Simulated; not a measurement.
# Au4Pb2P4, PBE: a self-consistent calculation at fixed positions

Program: an electronic-structure code (development build), plane waves with its own PAW datasets. The cell matches entry 1510454 of the Crystallography Open Database, at 0.987 times its volume per atom.

## Input

Lengths are in Å, energies in eV and positions fractional. Keys for the starting density, mixing and convergence are left out.

```yaml
crystal:
  lattice:
    - [3.22239, 0.0, 0.0]
    - [1.611195, -5.661138, 0.0]
    - [0.0, 0.0, -11.169838]
  atoms:
    - { symbol: Au, position: [0.22403, 0.55194, 0.75] }
    - { symbol: Au, position: [0.77597, 0.44806, 0.25] }
    - { symbol: Au, position: [0.0, 0.0, 0.0] }
    - { symbol: Au, position: [0.0, 0.0, 0.5] }
    - { symbol: Pb, position: [0.47665, 0.0467, 0.75] }
    - { symbol: Pb, position: [0.52335, 0.9533, 0.25] }
    - { symbol: P, position: [0.20138, 0.59724, 0.95605] }
    - { symbol: P, position: [0.79862, 0.40276, 0.45605] }
    - { symbol: P, position: [0.79862, 0.40276, 0.04395] }
    - { symbol: P, position: [0.20138, 0.59724, 0.54395] }
kpoints:
  mp_grid: { grid: [6, 3, 2], shift: [0.5, 0.5, 0.5] }
magnetization:
  spin_polarized: false
scf:
  occupations: { method: fermi_dirac }
  lower_state_search: "off"
hamiltonian:
  pseudopotentials: { kind: paw }
  xc: pbe
basis:
  ecutwfc: 420
```

## Result

- Free energy: -79434.3161 eV per cell, -7943.4316 eV per atom (its zero depends on the PAW datasets)
- Energy extrapolated to zero smearing: -79434.2564 eV per cell
- Valence electrons: 124
- k-points at the start of the run: 9
- Spin: not polarised

Electrons near each atom are the smooth valence density's integral over a sphere (radii in Å: Au 1.40, Pb 1.40, P 1.39). The spheres may overlap, only waves up to 11 Å⁻¹ are summed, and the values aren't ionic charges.

| Atom | Electrons |
|---|---|
| Au 1 | 18.03 |
| Au 2 | 18.03 |
| Au 3 | 17.98 |
| Au 4 | 17.98 |
| Pb 5 | 11.97 |
| Pb 6 | 11.97 |
| P 7 | 5.11 |
| P 8 | 5.11 |
| P 9 | 5.11 |
| P 10 | 5.11 |

Long-wave Fourier components of the smooth valence density, as its integral over the cell times exp(-iG·r), in electrons:

| h k l | d, Å | Re | Im |
|---|---|---|---|
| 0 1 0 | 5.661 | 11.4 | 0.00 |
| 0 0 2 | 5.585 | -10.2 | 0.00 |
| 0 1 1 | 5.050 | -5.97 | 0.00 |
| 0 1 -1 | 5.050 | 5.97 | 0.00 |
| 0 1 2 | 3.976 | 29.7 | 0.00 |
| 0 1 -2 | 3.976 | 29.7 | 0.00 |
| 0 1 3 | 3.111 | 0.19 | 0.00 |
| 0 1 -3 | 3.111 | -0.19 | 0.00 |
| 1 0 0 | 3.099 | 15.0 | 0.00 |
| 1 1 0 | 3.099 | 15.0 | 0.00 |
| 1 0 1 | 2.986 | 26.9 | 0.00 |
| 1 0 -1 | 2.986 | -26.9 | 0.00 |
| 1 1 1 | 2.986 | -27.0 | 0.00 |
| 1 1 -1 | 2.986 | 27.0 | 0.00 |

This state isn't known to be the ground state.
